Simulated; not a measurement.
# Tl4Na4S6, PBE: a self-consistent calculation at fixed positions

Program: an electronic-structure code (development build), plane waves with its own PAW datasets. The cell is a known structure type with other elements put in, at an estimated volume. It was generated, and needn't be a real material.

## Input

Lengths are in Å, energies in eV and positions fractional. Keys for the starting density, mixing and convergence are left out.

```yaml
crystal:
  lattice:
    - [6.885346, 0.0, 0.0]
    - [0.0, 7.041509, 0.0]
    - [-3.221289, 0.0, 6.174878]
  atoms:
    - { symbol: Tl, position: [0.335, 0.122, 0.073] }
    - { symbol: Tl, position: [0.665, 0.622, 0.427] }
    - { symbol: Tl, position: [0.665, 0.878, 0.927] }
    - { symbol: Tl, position: [0.335, 0.378, 0.573] }
    - { symbol: Na, position: [0.152, 0.846, 0.411] }
    - { symbol: Na, position: [0.848, 0.346, 0.089] }
    - { symbol: Na, position: [0.848, 0.154, 0.589] }
    - { symbol: Na, position: [0.152, 0.654, 0.911] }
    - { symbol: S, position: [0.372, 0.425, 0.247] }
    - { symbol: S, position: [0.628, 0.925, 0.253] }
    - { symbol: S, position: [0.628, 0.575, 0.753] }
    - { symbol: S, position: [0.372, 0.075, 0.747] }
    - { symbol: S, position: [0.0, 0.0, 0.0] }
    - { symbol: S, position: [0.0, 0.5, 0.5] }
kpoints:
  mp_grid: { grid: [3, 3, 3], shift: [0.0, 0.0, 0.5] }
magnetization:
  spin_polarized: false
scf:
  occupations: { method: cold, width: 0.1276 }
  lower_state_search: "off"
hamiltonian:
  pseudopotentials: { kind: paw }
  xc: pbe
total_charge: -1
basis:
  ecutwfc: 420
```

## Result

- Free energy: -57121.6053 eV per cell, -4080.1147 eV per atom (its zero depends on the PAW datasets)
- Energy extrapolated to zero smearing: -57121.6053 eV per cell
- Valence electrons: 125
- k-points at the start of the run: 10
- Spin: not polarised

Electrons near each atom are the smooth valence density's integral over a sphere (radii in Å: Tl 1.40, Na 1.40, S 1.32). The spheres may overlap, only waves up to 11 Å⁻¹ are summed, and the values aren't ionic charges.

| Atom | Electrons |
|---|---|
| Tl 1 | 11.89 |
| Tl 2 | 11.89 |
| Tl 3 | 11.89 |
| Tl 4 | 11.89 |
| Na 5 | 8.32 |
| Na 6 | 8.32 |
| Na 7 | 8.32 |
| Na 8 | 8.32 |
| S 9 | 5.72 |
| S 10 | 5.72 |
| S 11 | 5.72 |
| S 12 | 5.72 |
| S 13 | 5.72 |
| S 14 | 5.72 |

Long-wave Fourier components of the smooth valence density, as its integral over the cell times exp(-iG·r), in electrons:

| h k l | d, Å | Re | Im |
|---|---|---|---|
| 1 0 0 | 6.105 | -7.32 | 0.00 |
| 0 1 1 | 4.643 | 18.7 | 0.00 |
| 0 1 -1 | 4.643 | 18.7 | 0.00 |
| 1 1 0 | 4.612 | -8.31 | 0.00 |
| 1 -1 0 | 4.612 | 8.31 | 0.00 |
| 1 1 -1 | 4.532 | -5.17 | 0.00 |
| 1 -1 -1 | 4.532 | -5.17 | 0.00 |
| 0 2 0 | 3.521 | 6.05 | 0.00 |
| 1 0 -2 | 3.478 | 14.8 | 0.00 |
| 1 1 1 | 3.198 | -18.1 | 0.00 |
| 1 -1 1 | 3.198 | -18.1 | 0.00 |
| 1 1 -2 | 3.119 | 4.50 | 0.00 |
| 1 -1 -2 | 3.119 | -4.50 | 0.00 |
| 2 1 -1 | 3.091 | 11.0 | 0.00 |

This state isn't known to be the ground state.
